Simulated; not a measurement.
# BiEr, PBE: a self-consistent calculation at fixed positions

Program: an electronic-structure code (development build), plane waves with its own PAW datasets. The cell is strained, with displaced atoms. It was generated, and needn't be a real material.

## Input

Lengths are in Å, energies in eV and positions fractional. Keys for the starting density, mixing and convergence are left out.

```yaml
crystal:
  lattice:
    - [-0.025407, 3.016492, 3.013975]
    - [3.008666, -0.03641, 3.024978]
    - [3.032565, 3.051393, -0.060309]
  atoms:
    - { symbol: Bi, position: [0.995322, 0.98067, 0.02996] }
    - { symbol: Er, position: [0.503546, 0.519588, 0.571364] }
kpoints:
  mp_grid: { grid: [5, 5, 5], shift: [0.0, 0.5, 0.0] }
magnetization:
  spin_polarized: false
scf:
  occupations: { method: fermi_dirac }
  lower_state_search: "off"
hamiltonian:
  pseudopotentials: { kind: paw }
  xc: pbe
basis:
  ecutwfc: 420
```

## Result

- Free energy: -24483.6400 eV per cell, -12241.8200 eV per atom (its zero depends on the PAW datasets)
- Energy extrapolated to zero smearing: -24483.3689 eV per cell
- Valence electrons: 37
- k-points at the start of the run: 63
- Spin: not polarised

Electrons near each atom are the smooth valence density's integral over a sphere (radii in Å: Bi 1.40, Er 1.40). The spheres may overlap, only waves up to 11 Å⁻¹ are summed, and the values aren't ionic charges.

| Atom | Electrons |
|---|---|
| Bi 1 | 13.15 |
| Er 2 | 20.09 |

Long-wave Fourier components of the smooth valence density, as its integral over the cell times exp(-iG·r), in electrons:

| h k l | d, Å | Re | Im |
|---|---|---|---|
| 0 0 1 | 3.562 | -5.24 | 5.21 |
| 0 1 0 | 3.525 | -6.61 | 3.09 |
| 1 0 0 | 3.508 | -6.66 | 0.63 |
| 1 1 1 | 3.469 | -3.94 | 8.53 |
| 1 0 1 | 3.051 | 21.0 | -7.93 |
| 1 1 0 | 3.049 | 22.5 | -0.91 |
| 0 1 1 | 3.033 | 20.3 | -8.42 |
| 0 1 -1 | 2.182 | 15.5 | 5.14 |
| 1 0 -1 | 2.168 | 15.1 | 5.70 |
| 1 -1 0 | 2.152 | 16.0 | 0.67 |
| 1 1 2 | 2.150 | 10.4 | -10.7 |
| 1 2 1 | 2.133 | 13.1 | -6.84 |
| 2 1 1 | 2.132 | 13.8 | -6.41 |
| 1 1 -1 | 1.858 | -5.49 | -1.62 |

This state isn't known to be the ground state.
